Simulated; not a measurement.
# Cs2Se6Y2Zn2S, a composed functional: a self-consistent calculation at fixed positions

Program: an electronic-structure code (development build), plane waves with its own PAW datasets. The cell is a crystal's, with a point defect. It was generated, and needn't be a real material.

## Input

Lengths are in Å, energies in eV and positions fractional. Keys for the starting density, mixing and convergence are left out.

```yaml
crystal:
  lattice:
    - [4.239679, 0.047781, -0.132907]
    - [2.0286, -7.908526, -0.174537]
    - [0.350759, -0.149379, -11.300142]
  atoms:
    - { symbol: Cs, position: [0.760802, 0.481365, 0.752237] }
    - { symbol: Cs, position: [0.277656, 0.486677, 0.232157] }
    - { symbol: Se, position: [0.331676, 0.254187, 0.963356] }
    - { symbol: Se, position: [0.650727, 0.74698, 0.441211] }
    - { symbol: Se, position: [0.6243, 0.760322, 0.047526] }
    - { symbol: Se, position: [0.426585, 0.239283, 0.561856] }
    - { symbol: "Y", position: [0.007646, 0.02523, 0.989575] }
    - { symbol: "Y", position: [0.970241, 0.009371, 0.499064] }
    - { symbol: Se, position: [0.078378, 0.876147, 0.735904] }
    - { symbol: Se, position: [0.914212, 0.112267, 0.237345] }
    - { symbol: Zn, position: [0.468642, 0.081852, 0.738404] }
    - { symbol: Zn, position: [0.586756, 0.906224, 0.252692] }
    - { symbol: S, position: [0.764856, 0.492673, 0.46365] }
kpoints:
  mp_grid: { grid: [5, 3, 2], shift: [0.5, 0.0, 0.0] }
magnetization:
  spin_polarized: false
scf:
  occupations: { method: fermi_dirac }
  lower_state_search: "off"
hamiltonian:
  pseudopotentials: { kind: paw }
  xc:
    exchange: { pbe: { weight: 1.0, kappa: 0.797, mu: 0.151 } }
    correlation: lda
basis:
  ecutwfc: 420
```

## Result

- Free energy: -59421.2260 eV per cell, -4570.8635 eV per atom (its zero depends on the PAW datasets)
- Energy extrapolated to zero smearing: -59421.2251 eV per cell
- Valence electrons: 166
- k-points at the start of the run: 16
- Spin: not polarised

Electrons near each atom are the smooth valence density's integral over a sphere (radii in Å: Cs 1.40, Se 1.40, Y 1.40, Zn 1.40, S 1.32). The spheres may overlap, only waves up to 11 Å⁻¹ are summed, and the values aren't ionic charges.

| Atom | Electrons |
|---|---|
| Cs 1 | 6.74 |
| Cs 2 | 6.73 |
| Se 3 | 15.09 |
| Se 4 | 15.42 |
| Se 5 | 15.02 |
| Se 6 | 15.16 |
| Y 7 | 8.81 |
| Y 8 | 8.81 |
| Se 9 | 15.06 |
| Se 10 | 15.09 |
| Zn 11 | 11.21 |
| Zn 12 | 11.21 |
| S 13 | 5.56 |

Long-wave Fourier components of the smooth valence density, as its integral over the cell times exp(-iG·r), in electrons:

| h k l | d, Å | Re | Im |
|---|---|---|---|
| 0 0 1 | 11.280 | -4.50 | -1.45 |
| 0 1 0 | 7.929 | 41.2 | -2.27 |
| 0 1 1 | 6.574 | 13.5 | -0.91 |
| 0 1 -1 | 6.403 | -7.38 | -3.85 |
| 0 0 2 | 5.640 | 4.78 | -6.06 |
| 0 1 2 | 4.658 | -19.3 | -8.35 |
| 0 1 -2 | 4.537 | -8.88 | 2.98 |
| 1 0 0 | 4.114 | -16.3 | 11.1 |
| 1 1 0 | 4.065 | -17.1 | 1.24 |
| 0 2 0 | 3.964 | -13.7 | 0.32 |
| 1 0 1 | 3.934 | 25.1 | -11.0 |
| 1 1 1 | 3.909 | -15.0 | -1.85 |
| 1 0 -1 | 3.800 | -19.0 | -10.9 |
| 0 2 1 | 3.773 | -11.9 | 0.48 |

This state isn't known to be the ground state.
